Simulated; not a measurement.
# Na4F8Ga4, r2SCAN: a self-consistent calculation at fixed positions

Program: an electronic-structure code (development build), plane waves with its own PAW datasets. The cell is a known structure type with other elements put in, then strained and with its atoms displaced. It was generated, and needn't be a real material.

## Input

Lengths are in Å, energies in eV and positions fractional. Keys for the starting density, mixing and convergence are left out.

```yaml
crystal:
  lattice:
    - [5.673114, -0.048535, -0.069108]
    - [-0.063612, 7.645494, 0.001368]
    - [-0.066594, 0.001006, 5.446796]
  atoms:
    - { symbol: Na, position: [0.56351, 0.883298, 0.006745] }
    - { symbol: Na, position: [0.431291, 0.120847, 0.508621] }
    - { symbol: Na, position: [0.941106, 0.375682, 0.516673] }
    - { symbol: Na, position: [0.059639, 0.623386, 0.015401] }
    - { symbol: F, position: [0.389916, 0.167976, 0.082684] }
    - { symbol: F, position: [0.61422, 0.83497, 0.569779] }
    - { symbol: F, position: [0.114687, 0.663673, 0.571488] }
    - { symbol: F, position: [0.890992, 0.336813, 0.076321] }
    - { symbol: F, position: [0.961156, 0.914062, 0.167368] }
    - { symbol: F, position: [0.042423, 0.085604, 0.66298] }
    - { symbol: F, position: [0.53144, 0.410197, 0.652331] }
    - { symbol: F, position: [0.465421, 0.588927, 0.152882] }
    - { symbol: Ga, position: [0.058585, 0.131827, 0.000873] }
    - { symbol: Ga, position: [0.933322, 0.876999, 0.502446] }
    - { symbol: Ga, position: [0.437976, 0.629492, 0.499281] }
    - { symbol: Ga, position: [0.556313, 0.377654, 0.987143] }
kpoints:
  mp_grid: { grid: [3, 3, 4], shift: [0.0, 0.5, 0.5] }
magnetization:
  spin_polarized: false
scf:
  occupations: { method: fermi_dirac }
  lower_state_search: "off"
hamiltonian:
  pseudopotentials: { kind: paw }
  xc: r2scan
basis:
  ecutwfc: 500
```

## Result

- Free energy: -27593.6595 eV per cell, -1724.6037 eV per atom (its zero depends on the PAW datasets)
- Energy extrapolated to zero smearing: -27593.6034 eV per cell
- Valence electrons: 144
- k-points at the start of the run: 18
- Spin: not polarised

Electrons near each atom are the smooth valence density's integral over a sphere (radii in Å: Na 1.40, F 0.96, Ga 1.40). The spheres may overlap, only waves up to 11 Å⁻¹ are summed, and the values aren't ionic charges.

| Atom | Electrons |
|---|---|
| Na 1 | 8.26 |
| Na 2 | 8.28 |
| Na 3 | 8.27 |
| Na 4 | 8.27 |
| F 5 | 6.79 |
| F 6 | 6.81 |
| F 7 | 6.78 |
| F 8 | 6.79 |
| F 9 | 6.80 |
| F 10 | 6.81 |
| F 11 | 6.81 |
| F 12 | 6.79 |
| Ga 13 | 12.71 |
| Ga 14 | 12.81 |
| Ga 15 | 12.73 |
| Ga 16 | 12.73 |

Long-wave Fourier components of the smooth valence density, as its integral over the cell times exp(-iG·r), in electrons:

| h k l | d, Å | Re | Im |
|---|---|---|---|
| 0 1 0 | 7.645 | 0.12 | -0.35 |
| 1 0 0 | 5.671 | -0.03 | -0.44 |
| 0 0 1 | 5.446 | -0.48 | 0.39 |
| 1 -1 0 | 4.592 | 19.8 | 1.39 |
| 1 1 0 | 4.518 | 17.8 | 0.15 |
| 0 1 1 | 4.435 | 2.19 | -22.4 |
| 0 1 -1 | 4.435 | -4.06 | -21.2 |
| 1 0 -1 | 3.977 | 0.21 | 0.95 |
| 1 0 1 | 3.881 | -0.12 | -0.20 |
| 0 2 0 | 3.822 | -0.18 | 0.14 |
| 1 -1 -1 | 3.545 | -1.35 | -7.04 |
| 1 1 -1 | 3.511 | -0.98 | -7.76 |
| 1 -1 1 | 3.477 | 0.84 | -6.13 |
| 1 1 1 | 3.445 | 0.97 | -5.98 |

This state isn't known to be the ground state.
